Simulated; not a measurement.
# Ni2As4, r2SCAN: a self-consistent calculation at fixed positions

Program: an electronic-structure code (development build), plane waves with its own PAW datasets. The cell is a known structure type with other elements put in, then strained and with its atoms displaced. It was generated, and needn't be a real material.

## Input

Lengths are in Å, energies in eV and positions fractional. Keys for the starting density, mixing and convergence are left out.

```yaml
crystal:
  lattice:
    - [5.458708, -0.009955, -0.012984]
    - [-0.011341, 6.221159, 0.016309]
    - [-0.007101, 0.00783, 2.976316]
  atoms:
    - { symbol: Ni, position: [0.995316, 0.051469, 0.004252] }
    - { symbol: Ni, position: [0.489049, 0.514209, 0.471621] }
    - { symbol: As, position: [0.181528, 0.375716, 0.938347] }
    - { symbol: As, position: [0.841464, 0.644875, 0.00563] }
    - { symbol: As, position: [0.671827, 0.143229, 0.487482] }
    - { symbol: As, position: [0.361792, 0.884028, 0.493513] }
kpoints:
  mp_grid: { grid: [4, 3, 6], shift: [0.5, 0.0, 0.5] }
magnetization:
  spin_polarized: false
scf:
  occupations: { method: fermi_dirac }
  lower_state_search: "off"
hamiltonian:
  pseudopotentials: { kind: paw }
  xc: r2scan
basis:
  ecutwfc: 500
```

## Result

- Free energy: -31149.3486 eV per cell, -5191.5581 eV per atom (its zero depends on the PAW datasets)
- Energy extrapolated to zero smearing: -31149.2880 eV per cell
- Valence electrons: 96
- k-points at the start of the run: 36
- Spin: not polarised

Electrons near each atom are the smooth valence density's integral over a sphere (radii in Å: Ni 1.38, As 1.40). The spheres may overlap, only waves up to 11 Å⁻¹ are summed, and the values aren't ionic charges.

| Atom | Electrons |
|---|---|
| Ni 1 | 17.81 |
| Ni 2 | 17.82 |
| As 3 | 14.21 |
| As 4 | 14.00 |
| As 5 | 14.22 |
| As 6 | 14.09 |

Long-wave Fourier components of the smooth valence density, as the integral over the cell of the density times exp(-iG·r), in electrons:

| h k l | d, Å | Re | Im |
|---|---|---|---|
| 0 1 0 | 6.221 | -0.22 | -4.24 |
| 1 0 0 | 5.459 | -2.00 | 0.00 |
| 1 -1 0 | 4.111 | 14.2 | 8.15 |
| 1 1 0 | 4.096 | 12.2 | -2.58 |
| 0 2 0 | 3.111 | 21.0 | -10.3 |
| 0 0 1 | 2.976 | -0.50 | -0.55 |
| 2 0 0 | 2.729 | 9.04 | 5.49 |
| 1 -2 0 | 2.707 | -34.5 | 3.00 |
| 1 2 0 | 2.698 | 27.8 | -13.5 |
| 0 1 1 | 2.690 | 2.81 | -3.97 |
| 0 1 -1 | 2.679 | -2.16 | -1.80 |
| 1 0 -1 | 2.618 | 40.2 | -3.58 |
| 1 0 1 | 2.608 | 47.3 | 3.89 |
| 2 -1 0 | 2.503 | 24.1 | -0.45 |

This state isn't known to be the ground state. Spin polarisation was switched off, and a magnetic state may lie much lower.
